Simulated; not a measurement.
# CsCrCl3, HSE06: a self-consistent calculation at fixed positions

Program: an electronic-structure code (development build), plane waves with its own PAW datasets. The cell is a known structure type with other elements put in, at an estimated volume. It was generated, and needn't be a real material.

## Input

Lengths are in Å, energies in eV and positions fractional. Keys for the starting density, mixing and convergence are left out.

```yaml
crystal:
  lattice:
    - [5.05379103, 0.0, 0.0]
    - [0.0, 5.05379103, 0.0]
    - [0.0, 0.0, 5.05379103]
  atoms:
    - { symbol: Cs, position: [0.0, 0.0, 0.0] }
    - { symbol: Cr, position: [0.5, 0.5, 0.5], spin: 3.0 }
    - { symbol: Cl, position: [0.0, 0.5, 0.5] }
    - { symbol: Cl, position: [0.5, 0.0, 0.5] }
    - { symbol: Cl, position: [0.5, 0.5, 0.0] }
kpoints:
  mp_grid: { grid: [2, 2, 2], shift: [0, 0, 0] }
magnetization:
  spin_polarized: true
scf:
  occupations: { method: fermi_dirac }
  lower_state_search: full
hamiltonian:
  pseudopotentials: { kind: paw }
  xc: hse06
basis:
  ecutwfc: 420
```

## Result

The hybrid ran on the mesh above. Its free energy and density were then corrected to a 4×4×4 mesh, by adding the change that a PBE run showed between the two meshes.

- Free energy: -12301.0225 eV per cell, -2460.2045 eV per atom (its zero depends on the PAW datasets)
- Valence electrons: 44
- Spin: collinear
- Total spin moment of the cell: about 4.0 μB

Electrons near each atom are the smooth valence density's integral over a sphere (radii in Å: Cs 1.40, Cr 1.40, Cl 1.28). The spheres may overlap, only waves up to 11 Å⁻¹ are summed, and the values aren't ionic charges. The spin moments are the program's own, from other spheres that don't overlap.

| Atom | Electrons | Spin moment, μB |
|---|---|---|
| Cs 1 | 6.70 | 0.00 |
| Cr 2 | 12.89 | 3.62 |
| Cl 3 | 6.27 | -0.01 |
| Cl 4 | 6.27 | -0.01 |
| Cl 5 | 6.27 | -0.01 |

Long-wave Fourier components of the smooth valence density, as its integral over the cell times exp(-iG·r), in electrons:

| h k l | d, Å | Re | Im |
|---|---|---|---|
| 0 0 1 | 5.054 | -11.4 | 0.00 |
| 0 1 0 | 5.054 | -11.4 | 0.00 |
| 1 0 0 | 5.054 | -11.4 | 0.00 |
| 0 1 1 | 3.574 | 9.91 | 0.00 |
| 0 1 -1 | 3.574 | 9.91 | 0.00 |
| 1 0 1 | 3.574 | 9.91 | 0.00 |
| 1 0 -1 | 3.574 | 9.91 | 0.00 |
| 1 1 0 | 3.574 | 9.91 | 0.00 |
| 1 -1 0 | 3.574 | 9.91 | 0.00 |
| 1 1 1 | 2.918 | 3.81 | 0.00 |
| 1 1 -1 | 2.918 | 3.81 | 0.00 |
| 1 -1 1 | 2.918 | 3.81 | 0.00 |
| 1 -1 -1 | 2.918 | 3.81 | 0.00 |
| 0 0 2 | 2.527 | 18.1 | 0.00 |

This state isn't known to be the ground state.
